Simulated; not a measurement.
# Pd2B2Pr, PBE: a self-consistent calculation at fixed positions

Program: an electronic-structure code (development build), plane waves with its own PAW datasets. The cell is a known structure type with other elements put in, at an estimated volume. It was generated, and needn't be a real material.

## Input

Lengths are in Å, energies in eV and positions fractional. Keys for the starting density, mixing and convergence are left out.

```yaml
crystal:
  lattice:
    - [0.0, 3.867686, 0.0]
    - [3.867686, 0.0, 0.0]
    - [1.933843, 1.933843, -4.527118]
  atoms:
    - { symbol: Pd, position: [0.75, 0.25, 0.5] }
    - { symbol: Pd, position: [0.25, 0.75, 0.5] }
    - { symbol: B, position: [0.375, 0.375, 0.25] }
    - { symbol: B, position: [0.625, 0.625, 0.75] }
    - { symbol: Pr, position: [0.0, 0.0, 0.0] }
kpoints:
  mp_grid: { grid: [5, 5, 4], shift: [0.0, 0.0, 0.5] }
magnetization:
  spin_polarized: false
scf:
  occupations: { method: gaussian, width: 0.1299 }
  lower_state_search: "off"
hamiltonian:
  pseudopotentials: { kind: paw }
  xc: pbe
basis:
  ecutwfc: 420
```

## Result

- Free energy: -21192.6277 eV per cell, -4238.5255 eV per atom (its zero depends on the PAW datasets)
- Energy extrapolated to zero smearing: -21192.5743 eV per cell
- Valence electrons: 55
- k-points at the start of the run: 30
- Spin: not polarised

Electrons near each atom are the smooth valence density's integral over a sphere (radii in Å: Pd 1.40, B 1.15, Pr 1.40). The spheres may overlap, only waves up to 11 Å⁻¹ are summed, and the values aren't ionic charges.

| Atom | Electrons |
|---|---|
| Pd 1 | 17.75 |
| Pd 2 | 17.75 |
| B 3 | 2.74 |
| B 4 | 2.74 |
| Pr 5 | 10.54 |

Long-wave Fourier components of the smooth valence density, as its integral over the cell times exp(-iG·r), in electrons:

| h k l | d, Å | Re | Im |
|---|---|---|---|
| 0 0 1 | 4.527 | -20.6 | 0.00 |
| 0 1 0 | 3.557 | 4.52 | 0.00 |
| 0 1 1 | 3.557 | 4.52 | 0.00 |
| 1 0 0 | 3.557 | 4.52 | 0.00 |
| 1 0 1 | 3.557 | 4.52 | 0.00 |
| 1 1 1 | 2.735 | -14.4 | 0.00 |
| 1 -1 0 | 2.735 | -14.4 | 0.00 |
| 0 1 -1 | 2.379 | 4.84 | 0.00 |
| 1 0 -1 | 2.379 | 4.84 | 0.00 |
| 0 1 2 | 2.379 | 4.84 | 0.00 |
| 1 0 2 | 2.379 | 4.84 | 0.00 |
| 1 1 0 | 2.341 | 21.7 | 0.00 |
| 1 1 2 | 2.341 | 21.7 | 0.00 |
| 1 -1 1 | 2.341 | 21.7 | 0.00 |

This state isn't known to be the ground state.
